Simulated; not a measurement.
# SiO4, PBEsol: a self-consistent calculation at fixed positions

Program: an electronic-structure code (development build), plane waves with its own PAW datasets. The cell is a known structure type with other elements put in, at an estimated volume. It was generated, and needn't be a real material.

## Input

Lengths are in Å, energies in eV and positions fractional. Keys for the starting density, mixing and convergence are left out.

```yaml
crystal:
  lattice:
    - [-2.51728, 2.51728, 2.51728]
    - [2.51728, -2.51728, 2.51728]
    - [2.51728, 2.51728, -2.51728]
  atoms:
    - { symbol: Si, position: [0.0, 0.0, 0.0] }
    - { symbol: O, position: [0.344, 0.344, 0.344] }
    - { symbol: O, position: [0.656, 0.0, 0.0] }
    - { symbol: O, position: [0.0, 0.0, 0.656] }
    - { symbol: O, position: [0.0, 0.656, 0.0] }
kpoints:
  mp_grid: { grid: [5, 5, 5], shift: [0.5, 0.5, 0.5] }
magnetization:
  spin_polarized: false
scf:
  occupations: { method: fermi_dirac }
  lower_state_search: "off"
hamiltonian:
  pseudopotentials: { kind: paw }
  xc: pbesol
basis:
  ecutwfc: 420
```

## Result

- Free energy: -2854.0831 eV per cell, -570.8166 eV per atom (its zero depends on the PAW datasets)
- Energy extrapolated to zero smearing: -2853.9658 eV per cell
- Valence electrons: 28
- k-points at the start of the run: 10
- Spin: not polarised

Electrons near each atom are the smooth valence density's integral over a sphere (radii in Å: Si 1.40, O 0.95). The spheres may overlap, only waves up to 11 Å⁻¹ are summed, and the values aren't ionic charges.

| Atom | Electrons |
|---|---|
| Si 1 | 9.78 |
| O 2 | 5.57 |
| O 3 | 5.57 |
| O 4 | 5.57 |
| O 5 | 5.57 |

Long-wave Fourier components of the smooth valence density, as its integral over the cell times exp(-iG·r), in electrons:

| h k l | d, Å | Re | Im |
|---|---|---|---|
| 0 0 1 | 3.560 | 5.71 | 0.00 |
| 0 1 0 | 3.560 | 5.71 | 0.00 |
| 0 1 -1 | 3.560 | 5.71 | 0.00 |
| 1 0 0 | 3.560 | 5.71 | 0.00 |
| 1 0 -1 | 3.560 | 5.71 | 0.00 |
| 1 -1 0 | 3.560 | 5.71 | 0.00 |
| 1 1 -1 | 2.517 | -7.83 | 0.00 |
| 1 -1 1 | 2.517 | -7.83 | 0.00 |
| 1 -1 -1 | 2.517 | -7.83 | 0.00 |
| 0 1 1 | 2.055 | -1.27 | 7.93 |
| 0 1 -2 | 2.055 | -1.27 | 7.93 |
| 0 2 -1 | 2.055 | -1.27 | -7.93 |
| 1 0 1 | 2.055 | -1.27 | 7.93 |
| 1 0 -2 | 2.055 | -1.27 | 7.93 |

This state isn't known to be the ground state.
